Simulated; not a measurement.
# InNi, PBE: a self-consistent calculation at fixed positions

Program: an electronic-structure code (development build), plane waves with its own PAW datasets. The cell is a crystal's, with a point defect. It was generated, and needn't be a real material.

## Input

Lengths are in Å, energies in eV and positions fractional. Keys for the starting density, mixing and convergence are left out.

```yaml
crystal:
  lattice:
    - [-0.020576, 2.848507, 2.901099]
    - [2.678333, 0.053152, 2.827371]
    - [2.832995, 2.929441, -0.10151]
  atoms:
    - { symbol: In, position: [0.472234, 0.468389, 0.541181] }
    - { symbol: Ni, position: [0.062514, 0.978862, 0.94854] }
kpoints:
  mp_grid: { grid: [6, 6, 5], shift: [0.0, 0.5, 0.0] }
magnetization:
  spin_polarized: false
scf:
  occupations: { method: fermi_dirac }
  lower_state_search: "off"
hamiltonian:
  pseudopotentials: { kind: paw }
  xc: pbe
basis:
  ecutwfc: 420
```

## Result

- Free energy: -11436.6219 eV per cell, -5718.3109 eV per atom (its zero depends on the PAW datasets)
- Energy extrapolated to zero smearing: -11436.5964 eV per cell
- Valence electrons: 31
- k-points at the start of the run: 90
- Spin: not polarised

Electrons near each atom are the smooth valence density's integral over a sphere (radii in Å: In 1.40, Ni 1.38). The spheres may overlap, only waves up to 11 Å⁻¹ are summed, and the values aren't ionic charges.

| Atom | Electrons |
|---|---|
| In 1 | 11.39 |
| Ni 2 | 17.27 |

Long-wave Fourier components of the smooth valence density, as the integral over the cell of the density times exp(-iG·r), in electrons:

| h k l | d, Å | Re | Im |
|---|---|---|---|
| 0 0 1 | 3.417 | 5.58 | 6.78 |
| 1 0 0 | 3.288 | 5.09 | -6.89 |
| 1 1 1 | 3.259 | 6.10 | -0.02 |
| 0 1 0 | 3.174 | 6.11 | 0.29 |
| 1 1 0 | 2.911 | 19.7 | -0.81 |
| 1 0 1 | 2.860 | 20.4 | -1.52 |
| 0 1 1 | 2.760 | 18.6 | 5.34 |
| 1 0 -1 | 2.067 | 12.6 | -5.02 |
| 0 1 -1 | 2.047 | 15.0 | 0.13 |
| 1 1 2 | 2.034 | 14.7 | 3.34 |
| 2 1 1 | 2.033 | 14.8 | -2.07 |
| 1 2 1 | 1.944 | 14.4 | 3.41 |
| 1 -1 0 | 1.941 | 13.4 | -5.28 |
| 1 1 -1 | 1.787 | 4.72 | -7.62 |

This state isn't known to be the ground state. Spin polarisation was switched off, and a magnetic state may lie much lower.
